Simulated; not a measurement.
# MgSnF6Li4H4Rh, PBE: a self-consistent calculation at fixed positions

Program: an electronic-structure code (development build), plane waves with its own PAW datasets. The cell is a stack of two films. It was generated, and needn't be a real material.

## Input

Lengths are in Å, energies in eV and positions fractional. Keys for the starting density, mixing and convergence are left out.

```yaml
crystal:
  lattice:
    - [4.585213, 0.041445, -0.012004]
    - [2.252603, -4.305142, -0.043345]
    - [-0.025555, 0.082362, 9.482759]
  atoms:
    - { symbol: Mg, position: [0.280405, 0.440609, 0.197338] }
    - { symbol: Sn, position: [0.604801, 0.748466, 0.442] }
    - { symbol: F, position: [0.992703, 0.740053, 0.062647] }
    - { symbol: F, position: [0.606134, 0.419477, 0.064251] }
    - { symbol: F, position: [0.23559, 0.151253, 0.057025] }
    - { symbol: F, position: [0.564896, 0.138591, 0.311642] }
    - { symbol: F, position: [0.963301, 0.454191, 0.324994] }
    - { symbol: F, position: [0.28847, 0.742473, 0.297621] }
    - { symbol: Li, position: [0.521243, 0.074258, 0.804966] }
    - { symbol: Li, position: [0.069888, 0.895183, 0.650101] }
    - { symbol: Li, position: [0.790591, 0.459988, 0.736751] }
    - { symbol: Li, position: [0.146425, 0.711931, 0.884776] }
    - { symbol: H, position: [0.272133, 0.503819, 0.712293] }
    - { symbol: H, position: [0.731035, 0.617086, 0.866429] }
    - { symbol: H, position: [0.979861, 0.050463, 0.834245] }
    - { symbol: H, position: [0.500316, 0.92987, 0.664398] }
    - { symbol: Rh, position: [0.379698, 0.294819, 0.56252] }
kpoints:
  mp_grid: { grid: [5, 4, 2], shift: [0.0, 0.0, 0.0] }
magnetization:
  spin_polarized: false
scf:
  occupations: { method: fermi_dirac }
  lower_state_search: "off"
hamiltonian:
  pseudopotentials: { kind: paw }
  xc: pbe
basis:
  ecutwfc: 420
```

## Result

- Free energy: -20083.8490 eV per cell, -1181.4029 eV per atom (its zero depends on the PAW datasets)
- Energy extrapolated to zero smearing: -20083.7369 eV per cell
- Valence electrons: 99
- k-points at the start of the run: 22
- Spin: not polarised

Electrons near each atom are the smooth valence density's integral over a sphere (radii in Å: Mg 1.40, Sn 1.40, F 0.96, Li 1.40, H 0.66, Rh 1.40). The spheres may overlap, only waves up to 11 Å⁻¹ are summed, and the values aren't ionic charges.

| Atom | Electrons |
|---|---|
| Mg 1 | 11.03 |
| Sn 2 | 12.45 |
| F 3 | 6.64 |
| F 4 | 6.58 |
| F 5 | 6.56 |
| F 6 | 6.72 |
| F 7 | 6.77 |
| F 8 | 6.78 |
| Li 9 | 2.99 |
| Li 10 | 2.93 |
| Li 11 | 3.13 |
| Li 12 | 3.40 |
| H 13 | 0.70 |
| H 14 | 0.60 |
| H 15 | 0.65 |
| H 16 | 0.64 |
| Rh 17 | 16.26 |

Long-wave Fourier components of the smooth valence density, as its integral over the cell times exp(-iG·r), in electrons:

| h k l | d, Å | Re | Im |
|---|---|---|---|
| 0 0 1 | 9.482 | -10.7 | -21.4 |
| 0 0 2 | 4.741 | 5.33 | -6.71 |
| 0 1 0 | 4.325 | -14.6 | -5.17 |
| 1 0 0 | 4.082 | -16.6 | -14.9 |
| 1 1 0 | 4.020 | -12.1 | 15.0 |
| 0 1 -1 | 3.961 | -3.74 | -8.31 |
| 0 1 1 | 3.909 | 2.96 | 10.3 |
| 1 0 1 | 3.754 | 11.5 | 0.32 |
| 1 0 -1 | 3.745 | 21.5 | -3.64 |
| 1 1 -1 | 3.719 | 9.54 | -1.30 |
| 1 1 1 | 3.684 | 13.7 | 2.68 |
| 0 1 -2 | 3.223 | 17.8 | -5.70 |
| 0 1 2 | 3.168 | -12.4 | 5.16 |
| 0 0 3 | 3.160 | 7.12 | -2.77 |

This state isn't known to be the ground state.
